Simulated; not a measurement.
# KF6RhRb2, HSE06: a self-consistent calculation at fixed positions

Program: an electronic-structure code (development build), plane waves with its own PAW datasets. The cell matches entry 1539954 of the Crystallography Open Database, at 1.045 times its volume per atom.

## Input

Lengths are in Å, energies in eV and positions fractional. Keys for the starting density, mixing and convergence are left out.

```yaml
crystal:
  lattice:
    - [0.0, 4.503043, 4.503043]
    - [4.503043, 0.0, 4.503043]
    - [4.503043, 4.503043, 0.0]
  atoms:
    - { symbol: K, position: [0.5, 0.5, 0.5] }
    - { symbol: F, position: [0.776, 0.224, 0.224] }
    - { symbol: F, position: [0.224, 0.776, 0.224] }
    - { symbol: F, position: [0.224, 0.776, 0.776] }
    - { symbol: F, position: [0.776, 0.224, 0.776] }
    - { symbol: F, position: [0.224, 0.224, 0.776] }
    - { symbol: F, position: [0.776, 0.776, 0.224] }
    - { symbol: Rh, position: [0.0, 0.0, 0.0] }
    - { symbol: Rb, position: [0.25, 0.25, 0.25] }
    - { symbol: Rb, position: [0.75, 0.75, 0.75] }
kpoints:
  mp_grid: { grid: [2, 2, 2], shift: [0, 0, 0] }
magnetization:
  spin_polarized: false
scf:
  occupations: { method: fermi_dirac }
hamiltonian:
  pseudopotentials: { kind: paw }
  xc: hse06
total_charge: 1
basis:
  ecutwfc: 420
```

## Result

The hybrid ran on the mesh above. Its free energy and density were then corrected to a 4×4×4 mesh, by adding the change that a PBE run showed between the two meshes.

- Free energy: -19342.1434 eV per cell, -1934.2143 eV per atom (its zero depends on the PAW datasets)
- Valence electrons: 85
- k-points at the start of the run: 3
- Spin: not polarised

Electrons near each atom are the smooth valence density's integral over a sphere (radii in Å: K 1.40, F 0.96, Rh 1.40, Rb 1.40). The spheres may overlap, only waves up to 11 Å⁻¹ are summed, and the values aren't ionic charges.

| Atom | Electrons |
|---|---|
| K 1 | 7.91 |
| F 2 | 6.67 |
| F 3 | 6.67 |
| F 4 | 6.67 |
| F 5 | 6.67 |
| F 6 | 6.67 |
| F 7 | 6.67 |
| Rh 8 | 16.13 |
| Rb 9 | 7.42 |
| Rb 10 | 7.42 |

Long-wave Fourier components of the smooth valence density, as its integral over the cell times exp(-iG·r), in electrons:

| h k l | d, Å | Re | Im |
|---|---|---|---|
| 0 0 1 | 5.200 | 13.2 | 0.00 |
| 0 1 0 | 5.200 | 13.2 | 0.00 |
| 1 0 0 | 5.200 | 13.2 | 0.00 |
| 1 1 1 | 5.200 | 13.2 | 0.00 |
| 0 1 1 | 4.503 | 21.0 | 0.00 |
| 1 0 1 | 4.503 | 21.0 | 0.00 |
| 1 1 0 | 4.503 | 21.0 | 0.00 |
| 0 1 -1 | 3.184 | 15.0 | 0.00 |
| 1 0 -1 | 3.184 | 15.0 | 0.00 |
| 1 1 2 | 3.184 | 15.0 | 0.00 |
| 1 2 1 | 3.184 | 15.0 | 0.00 |
| 1 -1 0 | 3.184 | 15.0 | 0.00 |
| 2 1 1 | 3.184 | 15.0 | 0.00 |
| 0 1 2 | 2.715 | 3.38 | 0.00 |

This state isn't known to be the ground state.
